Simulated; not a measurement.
# BPt3Nd, r2SCAN: a self-consistent calculation at fixed positions

Program: an electronic-structure code (development build), plane waves with its own PAW datasets. The cell is a known structure type with other elements put in, at an estimated volume. It was generated, and needn't be a real material.

## Input

Lengths are in Å, energies in eV and positions fractional. Keys for the starting density, mixing and convergence are left out.

```yaml
crystal:
  lattice:
    - [4.285993, 0.0, 0.0]
    - [0.0, 4.285993, 0.0]
    - [0.0, 0.0, 4.285993]
  atoms:
    - { symbol: B, position: [0.5, 0.5, 0.5] }
    - { symbol: Pt, position: [0.0, 0.5, 0.5] }
    - { symbol: Pt, position: [0.5, 0.0, 0.5] }
    - { symbol: Pt, position: [0.5, 0.5, 0.0] }
    - { symbol: Nd, position: [0.0, 0.0, 0.0] }
kpoints:
  mp_grid: { grid: [4, 4, 4], shift: [0.0, 0.0, 0.0] }
magnetization:
  spin_polarized: false
scf:
  occupations: { method: cold, width: 0.0137 }
hamiltonian:
  pseudopotentials: { kind: paw }
  xc: r2scan
basis:
  ecutwfc: 500
```

## Result

- Free energy: -45112.6427 eV per cell, -9022.5285 eV per atom (its zero depends on the PAW datasets)
- Energy extrapolated to zero smearing: -45112.6424 eV per cell
- Valence electrons: 71
- k-points at the start of the run: 36 (the crystal's symmetry wasn't imposed)
- Spin: not polarised

Electrons near each atom are the smooth valence density's integral over a sphere (radii in Å: B 1.15, Pt 1.40, Nd 1.40). The spheres may overlap, only waves up to 11 Å⁻¹ are summed, and the values aren't ionic charges.

| Atom | Electrons |
|---|---|
| B 1 | 3.36 |
| Pt 2 | 17.22 |
| Pt 3 | 17.22 |
| Pt 4 | 17.22 |
| Nd 5 | 11.60 |

Long-wave Fourier components of the smooth valence density, as the integral over the cell of the density times exp(-iG·r), in electrons:

| h k l | d, Å | Re | Im |
|---|---|---|---|
| 0 0 1 | 4.286 | -6.64 | 0.00 |
| 0 1 0 | 4.286 | -6.64 | 0.00 |
| 1 0 0 | 4.286 | -6.64 | 0.00 |
| 0 1 1 | 3.031 | -3.08 | 0.00 |
| 0 1 -1 | 3.031 | -3.08 | 0.00 |
| 1 0 1 | 3.031 | -3.08 | 0.00 |
| 1 0 -1 | 3.031 | -3.08 | 0.00 |
| 1 1 0 | 3.031 | -3.08 | 0.00 |
| 1 -1 0 | 3.031 | -3.08 | 0.00 |
| 1 1 1 | 2.474 | 30.4 | 0.00 |
| 1 1 -1 | 2.474 | 30.4 | 0.00 |
| 1 -1 1 | 2.474 | 30.4 | 0.00 |
| 1 -1 -1 | 2.474 | 30.4 | 0.00 |
| 0 0 2 | 2.143 | 25.8 | 0.00 |

This state isn't known to be the ground state. Spin polarisation was switched off, and a magnetic state may lie much lower.
